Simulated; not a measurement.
# K2S4Lu2, PBE with spin-orbit coupling: a self-consistent calculation at fixed positions

Program: an electronic-structure code (development build), plane waves with its own PAW datasets. The cell is a known structure type with other elements put in, then strained and with its atoms displaced. It was generated, and needn't be a real material.

## Input

Lengths are in Å, energies in eV and positions fractional. Keys for the starting density, mixing and convergence are left out.

```yaml
crystal:
  lattice:
    - [3.389717, 0.010122, -0.051473]
    - [-1.686092, 2.931891, 0.027366]
    - [-0.252038, 0.009215, 16.903536]
  atoms:
    - { symbol: K, position: [0.958056, 0.892125, 0.97589] }
    - { symbol: K, position: [0.949043, 0.070092, 0.480218] }
    - { symbol: S, position: [0.361827, 0.755389, 0.158155] }
    - { symbol: S, position: [0.727983, 0.339435, 0.651529] }
    - { symbol: S, position: [0.256126, 0.638272, 0.335404] }
    - { symbol: S, position: [0.667832, 0.293911, 0.833474] }
    - { symbol: Lu, position: [0.966292, 0.025956, 0.256907] }
    - { symbol: Lu, position: [0.989446, 0.996043, 0.732333] }
kpoints:
  mp_grid: { grid: [6, 6, 1], shift: [0.0, 0.0, 0.0] }
magnetization:
  noncollinear: true
  spin_orbit: true
scf:
  occupations: { method: fermi_dirac }
hamiltonian:
  pseudopotentials: { kind: paw_fr }
  xc: pbe
basis:
  ecutwfc: 420
```

## Result

- Free energy: -36190.7250 eV per cell, -4523.8406 eV per atom (its zero depends on the PAW datasets)
- Energy extrapolated to zero smearing: -36190.7181 eV per cell
- Valence electrons: 92
- k-points at the start of the run: 20
- Spin: spinor wavefunctions, with every site's spin moment under 0.01 μB

Electrons near each atom are the smooth valence density's integral over a sphere (radii in Å: K 1.40, S 1.32, Lu 1.40). The spheres may overlap, only waves up to 11 Å⁻¹ are summed, and the values aren't ionic charges.

| Atom | Electrons |
|---|---|
| K 1 | 7.87 |
| K 2 | 7.89 |
| S 3 | 5.48 |
| S 4 | 5.77 |
| S 5 | 5.83 |
| S 6 | 5.52 |
| Lu 7 | 23.59 |
| Lu 8 | 23.53 |

Long-wave Fourier components of the smooth valence density, as its integral over the cell times exp(-iG·r), in electrons:

| h k l | d, Å | Re | Im |
|---|---|---|---|
| 0 0 1 | 16.898 | -4.06 | 0.00 |
| 0 0 2 | 8.449 | -40.3 | 0.63 |
| 0 0 3 | 5.633 | 9.55 | 1.98 |
| 0 0 4 | 4.224 | 38.3 | 10.4 |
| 0 0 5 | 3.380 | -13.3 | -1.79 |
| 1 0 0 | 2.943 | 39.9 | 7.88 |
| 0 1 0 | 2.937 | 38.5 | -1.48 |
| 1 -1 0 | 2.928 | 33.1 | 8.21 |
| 1 0 -1 | 2.912 | 1.70 | -1.12 |
| 1 -1 -1 | 2.898 | -13.5 | -7.10 |
| 0 1 1 | 2.894 | 2.03 | 5.39 |
| 0 1 -1 | 2.893 | -5.73 | 5.79 |
| 1 0 1 | 2.887 | -9.21 | -0.13 |
| 1 -1 1 | 2.872 | 10.3 | -4.21 |

This state isn't known to be the ground state.
